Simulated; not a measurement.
# Ba2Zn2F8, PBE: a self-consistent calculation at fixed positions

Program: an electronic-structure code (development build), plane waves with its own PAW datasets. The cell is strained, with displaced atoms. It was generated, and needn't be a real material.

## Input

Lengths are in Å, energies in eV and positions fractional. Keys for the starting density, mixing and convergence are left out.

```yaml
crystal:
  lattice:
    - [4.132438, 0.088023, 0.022563]
    - [1.913746, -6.797338, 0.128462]
    - [-0.031412, 0.094179, -5.947176]
  atoms:
    - { symbol: Ba, position: [0.823832, 0.288464, 0.554] }
    - { symbol: Ba, position: [0.13222, 0.709412, 0.042647] }
    - { symbol: Zn, position: [0.430154, 0.176164, 0.000418] }
    - { symbol: Zn, position: [0.611612, 0.833685, 0.498417] }
    - { symbol: F, position: [0.317846, 0.387947, 0.803558] }
    - { symbol: F, position: [0.720457, 0.58063, 0.292624] }
    - { symbol: F, position: [0.354317, 0.336473, 0.267357] }
    - { symbol: F, position: [0.644771, 0.65903, 0.748771] }
    - { symbol: F, position: [0.469771, 0.075475, 0.67282] }
    - { symbol: F, position: [0.564155, 0.941731, 0.179573] }
    - { symbol: F, position: [0.938439, 0.14926, 0.98766] }
    - { symbol: F, position: [0.087139, 0.835092, 0.487577] }
kpoints:
  mp_grid: { grid: [5, 3, 3], shift: [0.5, 0.0, 0.0] }
magnetization:
  spin_polarized: false
scf:
  occupations: { method: fermi_dirac }
  lower_state_search: "off"
hamiltonian:
  pseudopotentials: { kind: paw }
  xc: pbe
basis:
  ecutwfc: 420
```

## Result

- Free energy: -25017.9716 eV per cell, -2084.8310 eV per atom (its zero depends on the PAW datasets)
- Energy extrapolated to zero smearing: -25017.9716 eV per cell
- Valence electrons: 100
- k-points at the start of the run: 23
- Spin: not polarised

Electrons near each atom are the smooth valence density's integral over a sphere (radii in Å: Ba 1.40, Zn 1.40, F 0.96). The spheres may overlap, only waves up to 11 Å⁻¹ are summed, and the values aren't ionic charges.

| Atom | Electrons |
|---|---|
| Ba 1 | 7.42 |
| Ba 2 | 7.37 |
| Zn 3 | 12.00 |
| Zn 4 | 11.77 |
| F 5 | 6.77 |
| F 6 | 6.73 |
| F 7 | 6.74 |
| F 8 | 6.73 |
| F 9 | 6.77 |
| F 10 | 6.75 |
| F 11 | 6.72 |
| F 12 | 6.72 |

Long-wave Fourier components of the smooth valence density, as its integral over the cell times exp(-iG·r), in electrons:

| h k l | d, Å | Re | Im |
|---|---|---|---|
| 0 1 0 | 6.834 | 7.95 | -1.87 |
| 0 0 1 | 5.944 | -0.46 | 0.09 |
| 0 1 -1 | 4.561 | -5.00 | -16.5 |
| 0 1 1 | 4.413 | 5.02 | -16.2 |
| 1 0 0 | 4.002 | -21.9 | 3.72 |
| 1 1 0 | 3.906 | -18.8 | 5.21 |
| 0 2 0 | 3.417 | -15.3 | -0.15 |
| 1 0 -1 | 3.322 | -1.60 | -10.4 |
| 1 0 1 | 3.317 | 2.34 | -13.4 |
| 1 1 -1 | 3.296 | -0.52 | 9.21 |
| 1 1 1 | 3.233 | 1.95 | 11.6 |
| 1 -1 0 | 3.128 | 7.14 | -2.81 |
| 0 2 -1 | 3.006 | -7.25 | -18.4 |
| 1 2 0 | 2.995 | 5.09 | 2.06 |

This state isn't known to be the ground state.
